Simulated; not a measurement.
# SnRb2I5, a composed functional: a self-consistent calculation at fixed positions

Program: an electronic-structure code (development build), plane waves with its own PAW datasets. The cell is a crystal's, with a point defect. It was generated, and needn't be a real material.

## Input

Lengths are in Å, energies in eV and positions fractional. Keys for the starting density, mixing and convergence are left out.

```yaml
crystal:
  lattice:
    - [0.076799, 6.268308, 6.151401]
    - [5.673706, 0.42744, 5.80076]
    - [5.852971, 6.096931, 0.248175]
  atoms:
    - { symbol: Sn, position: [0.963005, 0.042238, 0.95625] }
    - { symbol: Rb, position: [0.203853, 0.251786, 0.284306] }
    - { symbol: Rb, position: [0.779667, 0.766768, 0.715311] }
    - { symbol: I, position: [0.740166, 0.231974, 0.24088] }
    - { symbol: I, position: [0.22167, 0.775358, 0.752499] }
    - { symbol: I, position: [0.776673, 0.19538, 0.790028] }
    - { symbol: I, position: [0.254125, 0.25977, 0.756729] }
    - { symbol: I, position: [0.739201, 0.757347, 0.269498] }
kpoints:
  mp_grid: { grid: [3, 3, 3], shift: [0.5, 0.5, 0.5] }
magnetization:
  spin_polarized: false
scf:
  occupations: { method: gaussian, width: 0.0133 }
  lower_state_search: "off"
hamiltonian:
  pseudopotentials: { kind: paw }
  xc: { exchange: { b88: 0.9, rpbe: 0.1 }, correlation: lda }
total_charge: 1
basis:
  ecutwfc: 420
```

## Result

- Free energy: -50722.6170 eV per cell, -6340.3271 eV per atom (its zero depends on the PAW datasets)
- Energy extrapolated to zero smearing: -50722.6170 eV per cell
- Valence electrons: 116
- k-points at the start of the run: 14
- Spin: not polarised

Electrons near each atom are the smooth valence density's integral over a sphere (radii in Å: Sn 1.40, Rb 1.40, I 1.40). The spheres may overlap, only waves up to 11 Å⁻¹ are summed, and the values aren't ionic charges.

| Atom | Electrons |
|---|---|
| Sn 1 | 12.66 |
| Rb 2 | 7.42 |
| Rb 3 | 7.42 |
| I 4 | 15.11 |
| I 5 | 15.14 |
| I 6 | 15.55 |
| I 7 | 15.07 |
| I 8 | 15.12 |

Long-wave Fourier components of the smooth valence density, as its integral over the cell times exp(-iG·r), in electrons:

| h k l | d, Å | Re | Im |
|---|---|---|---|
| 1 1 1 | 7.025 | 15.1 | 18.6 |
| 1 0 0 | 6.907 | 18.2 | 18.2 |
| 0 0 1 | 6.656 | 12.1 | 17.9 |
| 0 1 0 | 6.385 | 21.0 | -17.3 |
| 1 0 1 | 5.941 | 41.4 | 13.2 |
| 1 1 0 | 5.829 | 12.2 | 5.95 |
| 0 1 1 | 5.720 | 12.5 | -1.66 |
| 2 1 1 | 4.390 | 6.98 | 17.1 |
| 1 1 2 | 4.217 | 8.06 | 0.62 |
| 1 0 -1 | 4.126 | -17.6 | -4.00 |
| 1 2 1 | 4.040 | -15.8 | 4.27 |
| 1 -1 0 | 4.031 | 9.34 | 10.5 |
| 0 1 -1 | 3.964 | 8.53 | -14.5 |
| 2 1 2 | 3.710 | 3.86 | -3.37 |

This state isn't known to be the ground state.
